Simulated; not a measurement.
# Ce2Cu2Ga6, r2SCAN: a self-consistent calculation at fixed positions

Program: an electronic-structure code (development build), plane waves with its own PAW datasets. The cell matches entry 4344612 of the Crystallography Open Database, at 0.968 times its volume per atom.

## Input

Lengths are in Å, energies in eV and positions fractional. Keys for the starting density, mixing and convergence are left out.

```yaml
crystal:
  lattice:
    - [-4.20296637, 4.20296637, 10.32485244]
    - [2.10148318, -2.10148318, 5.16242622]
    - [2.10148318, 2.10148318, -5.16242622]
  atoms:
    - { symbol: Ce, position: [0.06825, 0.1365, 0.0], spin: 1.0 }
    - { symbol: Ce, position: [0.56825, 0.1365, 0.0], spin: -1.0 }
    - { symbol: Cu, position: [0.26105, 0.5221, 0.0], spin: 1.0 }
    - { symbol: Cu, position: [0.76105, 0.5221, 0.0], spin: -1.0 }
    - { symbol: Ga, position: [0.4429, 0.3858, 0.5] }
    - { symbol: Ga, position: [0.9429, 0.3858, 0.5] }
    - { symbol: Ga, position: [0.1929, 0.8858, 0.5] }
    - { symbol: Ga, position: [0.6929, 0.8858, 0.5] }
    - { symbol: Ga, position: [0.3752, 0.7504, 0.0] }
    - { symbol: Ga, position: [0.8752, 0.7504, 0.0] }
kpoints:
  mp_grid: { grid: [3, 5, 6], shift: [0.5, 0.0, 0.5] }
magnetization:
  spin_polarized: true
scf:
  occupations: { method: fermi_dirac }
hamiltonian:
  pseudopotentials: { kind: paw }
  xc: r2scan
basis:
  ecutwfc: 500
```

## Result

- Free energy: -49188.9019 eV per cell, -4918.8902 eV per atom (its zero depends on the PAW datasets)
- Energy extrapolated to zero smearing: -49188.8113 eV per cell
- Valence electrons: 140
- k-points at the start of the run: 45
- Spin: collinear
- Total spin moment of the cell: about 0.0 μB

Electrons near each atom are the smooth valence density's integral over a sphere (radii in Å: Ce 1.40, Cu 1.40, Ga 1.40). The spheres may overlap, only waves up to 11 Å⁻¹ are summed, and the values aren't ionic charges. The spin moments are the program's own, from other spheres that don't overlap.

| Atom | Electrons | Spin moment, μB |
|---|---|---|
| Ce 1 | 9.27 | 0.92 |
| Ce 2 | 9.27 | -0.92 |
| Cu 3 | 18.86 | 0.00 |
| Cu 4 | 18.86 | 0.00 |
| Ga 5 | 12.28 | 0.00 |
| Ga 6 | 12.28 | 0.00 |
| Ga 7 | 12.28 | 0.00 |
| Ga 8 | 12.28 | 0.00 |
| Ga 9 | 12.47 | 0.00 |
| Ga 10 | 12.47 | 0.00 |

Long-wave Fourier components of the smooth valence density, as its integral over the cell times exp(-iG·r), in electrons:

| h k l | d, Å | Re | Im |
|---|---|---|---|
| 2 1 -1 | 5.162 | 14.3 | 18.7 |
| 2 0 0 | 3.893 | -23.4 | 15.3 |
| 0 1 -1 | 3.893 | -23.4 | 15.3 |
| 2 0 -1 | 3.893 | -23.4 | 15.3 |
| 0 1 0 | 3.893 | -23.4 | 15.3 |
| 0 0 1 | 2.972 | 19.6 | 0.00 |
| 2 -1 0 | 2.972 | 19.7 | 0.00 |
| 4 1 -1 | 2.663 | -31.3 | -9.77 |
| 2 2 -2 | 2.663 | -31.3 | -9.77 |
| 4 1 -2 | 2.663 | -31.3 | -9.77 |
| 2 2 -1 | 2.663 | -31.3 | -9.77 |
| 4 2 -2 | 2.581 | 1.25 | -3.63 |
| 4 0 -1 | 2.576 | 3.79 | -46.9 |
| 2 1 0 | 2.576 | 3.80 | -46.9 |

This state isn't known to be the ground state. An open f shell has many self-consistent states, and a run often ends in a higher one.
